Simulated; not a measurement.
# B6K2H6, r2SCAN: a self-consistent calculation at fixed positions

Program: an electronic-structure code (development build), plane waves with its own PAW datasets. The cell matches entry 1540350 of the Crystallography Open Database, at 1.021 times its volume per atom.

## Input

Lengths are in Å, energies in eV and positions fractional. Keys for the starting density, mixing and convergence are left out.

```yaml
crystal:
  lattice:
    - [0.0, 4.449949, 4.449949]
    - [4.449949, 0.0, 4.449949]
    - [4.449949, 4.449949, 0.0]
  atoms:
    - { symbol: B, position: [0.8622, 0.1378, 0.1378] }
    - { symbol: B, position: [0.1378, 0.8622, 0.1378] }
    - { symbol: B, position: [0.1378, 0.8622, 0.8622] }
    - { symbol: B, position: [0.8622, 0.1378, 0.8622] }
    - { symbol: B, position: [0.1378, 0.1378, 0.8622] }
    - { symbol: B, position: [0.8622, 0.8622, 0.1378] }
    - { symbol: K, position: [0.25, 0.25, 0.25] }
    - { symbol: K, position: [0.75, 0.75, 0.75] }
    - { symbol: H, position: [0.7428, 0.2572, 0.2572] }
    - { symbol: H, position: [0.2572, 0.7428, 0.2572] }
    - { symbol: H, position: [0.2572, 0.7428, 0.7428] }
    - { symbol: H, position: [0.7428, 0.2572, 0.7428] }
    - { symbol: H, position: [0.2572, 0.2572, 0.7428] }
    - { symbol: H, position: [0.7428, 0.7428, 0.2572] }
kpoints:
  mp_grid: { grid: [4, 4, 4], shift: [0.0, 0.0, 0.0] }
magnetization:
  spin_polarized: false
scf:
  occupations: { method: fermi_dirac }
  lower_state_search: "off"
hamiltonian:
  pseudopotentials: { kind: paw }
  xc: r2scan
basis:
  ecutwfc: 500
```

## Result

- Free energy: -4123.2334 eV per cell, -294.5167 eV per atom (its zero depends on the PAW datasets)
- Energy extrapolated to zero smearing: -4123.2334 eV per cell
- Valence electrons: 42
- k-points at the start of the run: 8
- Spin: not polarised

Electrons near each atom are the smooth valence density's integral over a sphere (radii in Å: B 1.15, K 1.40, H 0.66). The spheres may overlap, only waves up to 11 Å⁻¹ are summed, and the values aren't ionic charges.

| Atom | Electrons |
|---|---|
| B 1 | 3.76 |
| B 2 | 3.76 |
| B 3 | 3.76 |
| B 4 | 3.76 |
| B 5 | 3.76 |
| B 6 | 3.76 |
| K 7 | 7.81 |
| K 8 | 7.81 |
| H 9 | 0.90 |
| H 10 | 0.90 |
| H 11 | 0.90 |
| H 12 | 0.90 |
| H 13 | 0.90 |
| H 14 | 0.90 |

Long-wave Fourier components of the smooth valence density, as its integral over the cell times exp(-iG·r), in electrons:

| h k l | d, Å | Re | Im |
|---|---|---|---|
| 0 0 1 | 5.138 | 8.96 | 0.00 |
| 0 1 0 | 5.138 | 8.96 | 0.00 |
| 1 0 0 | 5.138 | 8.96 | 0.00 |
| 1 1 1 | 5.138 | 8.96 | 0.00 |
| 0 1 1 | 4.450 | -3.43 | 0.00 |
| 1 0 1 | 4.450 | -3.43 | 0.00 |
| 1 1 0 | 4.450 | -3.43 | 0.00 |
| 1 2 1 | 3.147 | 11.1 | 0.00 |
| 2 1 1 | 3.147 | 11.1 | 0.00 |
| 0 1 -1 | 3.147 | 11.1 | 0.00 |
| 1 0 -1 | 3.147 | 11.1 | 0.00 |
| 1 1 2 | 3.147 | 11.1 | 0.00 |
| 1 -1 0 | 3.147 | 11.1 | 0.00 |
| 0 1 2 | 2.683 | 1.03 | 0.00 |

This state isn't known to be the ground state.
